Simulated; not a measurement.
# NiFO2, r2SCAN: a self-consistent calculation at fixed positions

Program: an electronic-structure code (development build), plane waves with its own PAW datasets. The system is an isolated atom, molecule or cluster in a periodic box.

## Input

Lengths are in Å, energies in eV and positions fractional. Keys for the starting density, mixing and convergence are left out.

```yaml
crystal:
  lattice:
    - [10.176684, 0.0, 0.0]
    - [0.0, 9.767186, 0.0]
    - [0.0, 0.0, 10.822757]
  atoms:
    - { symbol: Ni, position: [0.505746625, 0.524127482, 0.534502126] }
    - { symbol: F, position: [0.515226632, 0.58101572, 0.378119656] }
    - { symbol: O, position: [0.597875183, 0.57716351, 0.621880344] }
    - { symbol: O, position: [0.402124817, 0.41898428, 0.567929673] }
kpoints:
  mp_grid: { grid: [1, 1, 1], shift: [0.0, 0.0, 0.0] }
magnetization:
  spin_polarized: false
scf:
  occupations: { method: gaussian, width: 0.1731 }
  lower_state_search: "off"
hamiltonian:
  pseudopotentials: { kind: paw }
  xc: r2scan
basis:
  ecutwfc: 500
```

## Result

- Free energy: -7783.2430 eV per cell, -1945.8107 eV per atom (its zero depends on the PAW datasets)
- Energy extrapolated to zero smearing: -7783.1942 eV per cell
- Valence electrons: 37
- k-points at the start of the run: 1
- Spin: not polarised

Electrons near each atom are the smooth valence density's integral over a sphere (radii in Å: Ni 1.38, F 0.96, O 0.95). The spheres may overlap, only waves up to 11 Å⁻¹ are summed, and the values aren't ionic charges.

| Atom | Electrons |
|---|---|
| Ni 1 | 20.75 |
| F 2 | 6.64 |
| O 3 | 5.87 |
| O 4 | 5.67 |

Long-wave Fourier components of the smooth valence density, as its integral over the cell times exp(-iG·r), in electrons:

| h k l | d, Å | Re | Im |
|---|---|---|---|
| 0 0 1 | 10.823 | -31.5 | 5.38 |
| 1 0 0 | 10.177 | -33.7 | 1.26 |
| 0 1 0 | 9.767 | -33.3 | 5.84 |
| 1 0 1 | 7.414 | 28.2 | -4.45 |
| 1 0 -1 | 7.414 | 29.4 | 3.63 |
| 0 1 1 | 7.251 | 29.7 | -9.20 |
| 0 1 -1 | 7.251 | 27.5 | 0.77 |
| 1 1 0 | 7.047 | 26.9 | -6.88 |
| 1 -1 0 | 7.047 | 34.1 | 4.52 |
| 1 1 1 | 5.905 | -24.1 | 7.01 |
| 1 1 -1 | 5.905 | -22.8 | 2.31 |
| 1 -1 1 | 5.905 | -27.4 | 1.57 |
| 1 -1 -1 | 5.905 | -30.8 | -9.10 |
| 0 0 2 | 5.411 | 18.5 | -9.73 |

This state isn't known to be the ground state.
